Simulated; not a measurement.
# Co2Ag2S4, r2SCAN: a self-consistent calculation at fixed positions

Program: an electronic-structure code (development build), plane waves with its own PAW datasets. The cell is a known structure type with other elements put in, at an estimated volume. It was generated, and needn't be a real material.

## Input

Lengths are in Å, energies in eV and positions fractional. Keys for the starting density, mixing and convergence are left out.

```yaml
crystal:
  lattice:
    - [0.0, 5.60811925, 0.0]
    - [5.60811925, 0.0, 0.0]
    - [2.80405912, 2.80405912, -5.34374702]
  atoms:
    - { symbol: Co, position: [0.5, 0.5, 0.0] }
    - { symbol: Co, position: [0.25, 0.75, 0.5] }
    - { symbol: Ag, position: [0.0, 0.0, 0.0] }
    - { symbol: Ag, position: [0.75, 0.25, 0.5] }
    - { symbol: S, position: [0.375, 0.3889, 0.75] }
    - { symbol: S, position: [0.6111, 0.125, 0.25] }
    - { symbol: S, position: [0.875, 0.8611, 0.75] }
    - { symbol: S, position: [0.1389, 0.625, 0.25] }
kpoints:
  mp_grid: { grid: [4, 4, 4], shift: [0.0, 0.0, 0.5] }
magnetization:
  spin_polarized: true
scf:
  occupations: { method: fermi_dirac }
hamiltonian:
  pseudopotentials: { kind: paw }
  xc: r2scan
total_charge: -1
basis:
  ecutwfc: 500
```

## Result

- Free energy: -29088.2584 eV per cell, -3636.0323 eV per atom (its zero depends on the PAW datasets)
- Energy extrapolated to zero smearing: -29088.1756 eV per cell
- Valence electrons: 97
- k-points at the start of the run: 32 (the crystal's symmetry wasn't imposed)
- Spin: collinear
- Total spin moment of the cell: about 0.0 μB

Electrons near each atom are the smooth valence density's integral over a sphere (radii in Å: Co 1.39, Ag 1.40, S 1.32). The spheres may overlap, only waves up to 11 Å⁻¹ are summed, and the values aren't ionic charges. The spin moments are the program's own, from other spheres that don't overlap.

| Atom | Electrons | Spin moment, μB |
|---|---|---|
| Co 1 | 16.39 | -2.31 |
| Co 2 | 16.39 | 2.31 |
| Ag 3 | 18.26 | 0.00 |
| Ag 4 | 18.26 | 0.00 |
| S 5 | 5.49 | 0.00 |
| S 6 | 5.49 | 0.00 |
| S 7 | 5.49 | 0.00 |
| S 8 | 5.49 | 0.00 |

Long-wave Fourier components of the smooth valence density, as its integral over the cell times exp(-iG·r), in electrons:

| h k l | d, Å | Re | Im |
|---|---|---|---|
| 0 1 0 | 4.966 | 0.66 | -0.66 |
| 1 0 0 | 4.966 | 0.66 | 0.66 |
| 0 1 1 | 4.966 | 0.66 | 0.66 |
| 1 0 1 | 4.966 | 0.66 | -0.66 |
| 1 1 0 | 3.184 | 52.0 | 11.6 |
| 1 -1 1 | 3.184 | 52.0 | 11.6 |
| 1 -1 -1 | 3.184 | 52.0 | -11.6 |
| 1 1 2 | 3.184 | 52.0 | -11.6 |
| 0 1 -1 | 3.007 | 0.52 | 0.52 |
| 1 0 -1 | 3.007 | 0.52 | -0.52 |
| 0 1 2 | 3.007 | 0.52 | -0.52 |
| 1 0 2 | 3.007 | 0.52 | 0.52 |
| 0 2 1 | 2.804 | 39.0 | 0.00 |
| 2 0 1 | 2.804 | 39.0 | 0.00 |

This state isn't known to be the ground state.
